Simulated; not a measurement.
# O8Mg2Na4Si2, r2SCAN: a self-consistent calculation at fixed positions

Program: an electronic-structure code (development build), plane waves with its own PAW datasets. The cell is strained, with displaced atoms. It was generated, and needn't be a real material.

## Input

Lengths are in Å, energies in eV and positions fractional. Keys for the starting density, mixing and convergence are left out.

```yaml
crystal:
  lattice:
    - [6.940425, 0.093101, 0.153843]
    - [0.072782, 5.418767, -0.013968]
    - [0.118076, -0.013361, 5.158347]
  atoms:
    - { symbol: O, position: [0.721393, 0.57911, 0.43218] }
    - { symbol: O, position: [0.222274, 0.411388, 0.928381] }
    - { symbol: O, position: [0.280628, 0.712813, 0.305523] }
    - { symbol: O, position: [0.778019, 0.281576, 0.800977] }
    - { symbol: Mg, position: [0.003837, 0.18049, 0.996612] }
    - { symbol: Mg, position: [0.498506, 0.792536, 0.498126] }
    - { symbol: O, position: [0.93943, 0.212743, 0.355812] }
    - { symbol: O, position: [0.443374, 0.788114, 0.851098] }
    - { symbol: O, position: [0.557131, 0.168948, 0.424494] }
    - { symbol: O, position: [0.066026, 0.829376, 0.922047] }
    - { symbol: Na, position: [0.502468, 0.195534, 0.984427] }
    - { symbol: Na, position: [0.999453, 0.810276, 0.489818] }
    - { symbol: Na, position: [0.752762, 0.691409, 0.993099] }
    - { symbol: Na, position: [0.250969, 0.325349, 0.467478] }
    - { symbol: Si, position: [0.24512, 0.67091, 0.997807] }
    - { symbol: Si, position: [0.745596, 0.321596, 0.511522] }
kpoints:
  mp_grid: { grid: [3, 4, 4], shift: [0.5, 0.5, 0.5] }
magnetization:
  spin_polarized: false
scf:
  occupations: { method: methfessel_paxton, width: 0.0636 }
  lower_state_search: "off"
hamiltonian:
  pseudopotentials: { kind: paw }
  xc: r2scan
basis:
  ecutwfc: 500
```

## Result

- Free energy: -15653.8878 eV per cell, -978.3680 eV per atom (its zero depends on the PAW datasets)
- Energy extrapolated to zero smearing: -15653.8878 eV per cell
- Valence electrons: 112
- k-points at the start of the run: 24
- Spin: not polarised

Electrons near each atom are the smooth valence density's integral over a sphere (radii in Å: O 0.95, Mg 1.40, Na 1.40, Si 1.40). The spheres may overlap, only waves up to 11 Å⁻¹ are summed, and the values aren't ionic charges.

| Atom | Electrons |
|---|---|
| O 1 | 6.04 |
| O 2 | 6.02 |
| O 3 | 5.92 |
| O 4 | 5.97 |
| Mg 5 | 9.88 |
| Mg 6 | 10.08 |
| O 7 | 5.91 |
| O 8 | 5.88 |
| O 9 | 5.86 |
| O 10 | 5.95 |
| Na 11 | 8.52 |
| Na 12 | 8.50 |
| Na 13 | 8.38 |
| Na 14 | 8.45 |
| Si 15 | 8.34 |
| Si 16 | 8.62 |

Long-wave Fourier components of the smooth valence density, as the integral over the cell of the density times exp(-iG·r), in electrons:

| h k l | d, Å | Re | Im |
|---|---|---|---|
| 1 0 0 | 6.933 | -0.25 | -0.30 |
| 0 1 0 | 5.417 | -1.31 | 0.35 |
| 0 0 1 | 5.154 | -0.30 | -0.38 |
| 1 1 0 | 4.326 | 3.66 | -4.07 |
| 1 0 1 | 4.229 | 4.04 | -2.73 |
| 1 -1 0 | 4.214 | -0.61 | 5.34 |
| 1 0 -1 | 4.050 | 8.90 | 0.90 |
| 0 1 -1 | 3.745 | 2.42 | -6.93 |
| 0 1 1 | 3.723 | 1.06 | -5.34 |
| 2 0 0 | 3.467 | 8.38 | -0.31 |
| 1 1 1 | 3.352 | 1.02 | 0.94 |
| 1 -1 1 | 3.315 | 2.78 | -2.47 |
| 1 1 -1 | 3.276 | -0.16 | 0.78 |
| 1 -1 -1 | 3.212 | 1.09 | 1.60 |

This state isn't known to be the ground state.
